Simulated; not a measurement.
# Bi2O4Br2Sr2, PBE: a self-consistent calculation at fixed positions

Program: an electronic-structure code (development build), plane waves with its own PAW datasets. The cell is strained, with displaced atoms. It was generated, and needn't be a real material.

## Input

Lengths are in Å, energies in eV and positions fractional. Keys for the starting density, mixing and convergence are left out.

```yaml
crystal:
  lattice:
    - [5.909363, -0.062862, -0.038433]
    - [3.02457, -6.613675, -0.035766]
    - [0.037622, -0.014572, -5.774668]
  atoms:
    - { symbol: Bi, position: [0.051974, 0.865664, 0.77968] }
    - { symbol: Bi, position: [0.907813, 0.17018, 0.246386] }
    - { symbol: O, position: [0.23615, 0.990622, 0.020304] }
    - { symbol: O, position: [0.744758, 0.012915, 0.487243] }
    - { symbol: O, position: [0.743757, 0.009485, 0.988424] }
    - { symbol: O, position: [0.230539, 0.00294, 0.525332] }
    - { symbol: Br, position: [0.744399, 0.506057, 0.755553] }
    - { symbol: Br, position: [0.252835, 0.509212, 0.271778] }
    - { symbol: Sr, position: [0.411454, 0.188377, 0.751679] }
    - { symbol: Sr, position: [0.622145, 0.78212, 0.253187] }
kpoints:
  mp_grid: { grid: [4, 3, 3], shift: [0.5, 0.5, 0.0] }
magnetization:
  spin_polarized: false
scf:
  occupations: { method: fermi_dirac }
  lower_state_search: "off"
hamiltonian:
  pseudopotentials: { kind: paw }
  xc: pbe
basis:
  ecutwfc: 420
```

## Result

- Free energy: -39726.4549 eV per cell, -3972.6455 eV per atom (its zero depends on the PAW datasets)
- Energy extrapolated to zero smearing: -39726.4549 eV per cell
- Valence electrons: 88
- k-points at the start of the run: 18
- Spin: not polarised

Electrons near each atom are the smooth valence density's integral over a sphere (radii in Å: Bi 1.40, O 0.95, Br 1.40, Sr 1.40). The spheres may overlap, only waves up to 11 Å⁻¹ are summed, and the values aren't ionic charges.

| Atom | Electrons |
|---|---|
| Bi 1 | 12.85 |
| Bi 2 | 12.65 |
| O 3 | 5.65 |
| O 4 | 5.63 |
| O 5 | 5.72 |
| O 6 | 5.60 |
| Br 7 | 6.07 |
| Br 8 | 6.07 |
| Sr 9 | 8.14 |
| Sr 10 | 8.01 |

Long-wave Fourier components of the smooth valence density, as the integral over the cell of the density times exp(-iG·r), in electrons:

| h k l | d, Å | Re | Im |
|---|---|---|---|
| 0 1 0 | 6.581 | 30.5 | -1.20 |
| 0 0 1 | 5.774 | 1.81 | 0.04 |
| 1 1 0 | 5.433 | 10.6 | 0.54 |
| 1 0 0 | 5.348 | 9.74 | 3.82 |
| 0 1 1 | 4.351 | -2.59 | 4.61 |
| 0 1 -1 | 4.330 | 6.25 | -1.50 |
| 1 1 1 | 3.985 | -5.91 | -0.39 |
| 1 0 1 | 3.943 | 9.39 | 0.26 |
| 1 1 -1 | 3.930 | 9.61 | 0.73 |
| 1 0 -1 | 3.905 | -5.91 | -0.01 |
| 1 2 0 | 3.559 | 7.39 | 0.28 |
| 1 -1 0 | 3.487 | 6.30 | -0.21 |
| 0 2 0 | 3.291 | 11.6 | -1.91 |
| 1 2 1 | 3.046 | -29.7 | 3.21 |

This state isn't known to be the ground state.
